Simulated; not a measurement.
# ZnNi, r2SCAN: a self-consistent calculation at fixed positions

Program: an electronic-structure code (development build), plane waves with its own PAW datasets. The cell is a known structure type with other elements put in, then strained and with its atoms displaced. It was generated, and needn't be a real material.

## Input

Lengths are in Å, energies in eV and positions fractional. Keys for the starting density, mixing and convergence are left out.

```yaml
crystal:
  lattice:
    - [2.648227, -0.022695, 0.046154]
    - [-0.022695, 2.757147, 0.064491]
    - [0.065268, 0.091199, 3.697587]
  atoms:
    - { symbol: Zn, position: [0.079805, 0.02139, 0.997515] }
    - { symbol: Ni, position: [0.516282, 0.490654, 0.503346] }
kpoints:
  mp_grid: { grid: [7, 6, 5], shift: [0.5, 0.5, 0.5] }
magnetization:
  spin_polarized: false
scf:
  occupations: { method: fermi_dirac }
  lower_state_search: "off"
hamiltonian:
  pseudopotentials: { kind: paw }
  xc: r2scan
basis:
  ecutwfc: 500
```

## Result

- Free energy: -9171.1300 eV per cell, -4585.5650 eV per atom (its zero depends on the PAW datasets)
- Energy extrapolated to zero smearing: -9171.1172 eV per cell
- Valence electrons: 30
- k-points at the start of the run: 105
- Spin: not polarised

Electrons near each atom are the smooth valence density's integral over a sphere (radii in Å: Zn 1.40, Ni 1.38). The spheres may overlap, only waves up to 11 Å⁻¹ are summed, and the values aren't ionic charges.

| Atom | Electrons |
|---|---|
| Zn 1 | 11.44 |
| Ni 2 | 17.58 |

Long-wave Fourier components of the smooth valence density, as its integral over the cell times exp(-iG·r), in electrons:

| h k l | d, Å | Re | Im |
|---|---|---|---|
| 0 0 1 | 3.693 | -5.55 | 0.47 |
| 0 1 0 | 2.754 | -5.05 | -1.86 |
| 1 0 0 | 2.647 | -5.81 | -2.49 |
| 0 1 1 | 2.261 | 18.5 | -0.40 |
| 1 0 1 | 2.188 | 17.2 | -4.58 |
| 0 1 -1 | 2.158 | 17.8 | -0.12 |
| 1 0 -1 | 2.116 | 16.7 | -4.18 |
| 1 -1 0 | 1.926 | 15.8 | -3.85 |
| 1 1 0 | 1.891 | 14.9 | -4.05 |
| 0 0 2 | 1.846 | 15.7 | -0.23 |
| 1 1 1 | 1.725 | -4.61 | -2.67 |
| 1 -1 -1 | 1.713 | -3.88 | -0.81 |
| 1 -1 1 | 1.702 | -3.72 | -0.26 |
| 1 1 -1 | 1.645 | -4.49 | -3.05 |

This state isn't known to be the ground state.
